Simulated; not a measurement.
# TlYb3, PBE: a self-consistent calculation at fixed positions

Program: an electronic-structure code (development build), plane waves with its own PAW datasets. The cell is a known structure type with other elements put in, then strained and with its atoms displaced. It was generated, and needn't be a real material.

## Input

Lengths are in Å, energies in eV and positions fractional. Keys for the starting density, mixing and convergence are left out.

```yaml
crystal:
  lattice:
    - [4.808957, -0.019573, 0.000711]
    - [-0.019573, 4.819615, -0.043783]
    - [0.000711, -0.043783, 4.758712]
  atoms:
    - { symbol: Tl, position: [0.989914, 0.944196, 0.933572] }
    - { symbol: Yb, position: [0.995124, 0.406766, 0.498703] }
    - { symbol: Yb, position: [0.516523, 0.964447, 0.434302] }
    - { symbol: Yb, position: [0.411678, 0.477799, 0.98956] }
kpoints:
  mp_grid: { grid: [4, 4, 4], shift: [0.0, 0.5, 0.0] }
magnetization:
  spin_polarized: false
scf:
  occupations: { method: fermi_dirac }
  lower_state_search: "off"
hamiltonian:
  pseudopotentials: { kind: paw }
  xc: pbe
basis:
  ecutwfc: 420
```

## Result

- Free energy: -52829.5361 eV per cell, -13207.3840 eV per atom (its zero depends on the PAW datasets)
- Energy extrapolated to zero smearing: -52829.3893 eV per cell
- Valence electrons: 85
- k-points at the start of the run: 32
- Spin: not polarised

Electrons near each atom are the smooth valence density's integral over a sphere (radii in Å: Tl 1.40, Yb 1.40). The spheres may overlap, only waves up to 11 Å⁻¹ are summed, and the values aren't ionic charges.

| Atom | Electrons |
|---|---|
| Tl 1 | 11.45 |
| Yb 2 | 22.12 |
| Yb 3 | 22.08 |
| Yb 4 | 22.12 |

Long-wave Fourier components of the smooth valence density, as its integral over the cell times exp(-iG·r), in electrons:

| h k l | d, Å | Re | Im |
|---|---|---|---|
| 0 1 0 | 4.819 | -7.78 | -6.08 |
| 1 0 0 | 4.809 | -7.08 | -7.31 |
| 0 0 1 | 4.758 | -9.39 | -2.88 |
| 1 -1 0 | 3.418 | -7.93 | 19.8 |
| 0 1 -1 | 3.417 | -12.2 | 11.1 |
| 1 1 0 | 3.390 | -11.0 | 2.18 |
| 1 0 1 | 3.383 | -8.06 | -1.88 |
| 1 0 -1 | 3.382 | -10.3 | -20.0 |
| 0 1 1 | 3.355 | -11.0 | 1.27 |
| 1 -1 1 | 2.793 | 49.1 | 1.25 |
| 1 1 -1 | 2.778 | 46.7 | 13.6 |
| 1 -1 -1 | 2.759 | 44.0 | -17.5 |
| 1 1 1 | 2.745 | 41.3 | 32.2 |
| 0 2 0 | 2.409 | 35.8 | 26.4 |

This state isn't known to be the ground state.
